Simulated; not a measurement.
# Bi2LiDyO4, a composed functional: a self-consistent calculation at fixed positions

Program: an electronic-structure code (development build), plane waves with its own PAW datasets. The cell is a known structure type with other elements put in, at an estimated volume. It was generated, and needn't be a real material.

## Input

Lengths are in Å, energies in eV and positions fractional. Keys for the starting density, mixing and convergence are left out.

```yaml
crystal:
  lattice:
    - [3.61264, 0.0, 0.0]
    - [0.0, 3.61264, 0.0]
    - [0.0, 0.0, 8.844072]
  atoms:
    - { symbol: Bi, position: [0.5, 0.5, 0.7409] }
    - { symbol: Bi, position: [0.5, 0.5, 0.2591] }
    - { symbol: Li, position: [0.0, 0.0, 0.5] }
    - { symbol: Dy, position: [0.0, 0.0, 0.0] }
    - { symbol: O, position: [0.5, 0.0, 0.857] }
    - { symbol: O, position: [0.0, 0.5, 0.857] }
    - { symbol: O, position: [0.5, 0.0, 0.143] }
    - { symbol: O, position: [0.0, 0.5, 0.143] }
kpoints:
  mp_grid: { grid: [5, 5, 2], shift: [0.5, 0.5, 0.0] }
magnetization:
  spin_polarized: false
scf:
  occupations: { method: fermi_dirac }
  lower_state_search: "off"
hamiltonian:
  pseudopotentials: { kind: paw }
  xc: { exchange: pbe, correlation: lyp }
basis:
  ecutwfc: 420
```

## Result

- Free energy: -37829.8391 eV per cell, -4728.7299 eV per atom (its zero depends on the PAW datasets)
- Energy extrapolated to zero smearing: -37829.5688 eV per cell
- Valence electrons: 77
- k-points at the start of the run: 12
- Spin: not polarised

Electrons near each atom are the smooth valence density's integral over a sphere (radii in Å: Bi 1.40, Li 1.40, Dy 1.40, O 0.95). The spheres may overlap, only waves up to 11 Å⁻¹ are summed, and the values aren't ionic charges.

| Atom | Electrons |
|---|---|
| Bi 1 | 13.19 |
| Bi 2 | 13.19 |
| Li 3 | 2.50 |
| Dy 4 | 18.51 |
| O 5 | 5.90 |
| O 6 | 5.90 |
| O 7 | 5.90 |
| O 8 | 5.90 |

Long-wave Fourier components of the smooth valence density, as its integral over the cell times exp(-iG·r), in electrons:

| h k l | d, Å | Re | Im |
|---|---|---|---|
| 0 0 1 | 8.844 | 28.9 | 0.00 |
| 0 0 2 | 4.422 | -7.99 | 0.00 |
| 0 1 0 | 3.613 | -2.31 | 0.00 |
| 1 0 0 | 3.613 | -2.31 | 0.00 |
| 0 1 1 | 3.344 | 13.0 | 0.00 |
| 0 1 -1 | 3.344 | 13.0 | 0.00 |
| 1 0 1 | 3.344 | 13.0 | 0.00 |
| 1 0 -1 | 3.344 | 13.0 | 0.00 |
| 0 0 3 | 2.948 | -2.68 | 0.00 |
| 0 1 2 | 2.798 | 28.4 | 0.00 |
| 0 1 -2 | 2.798 | 28.4 | 0.00 |
| 1 0 2 | 2.798 | 28.4 | 0.00 |
| 1 0 -2 | 2.798 | 28.4 | 0.00 |
| 1 1 0 | 2.554 | 9.61 | 0.00 |

This state isn't known to be the ground state.
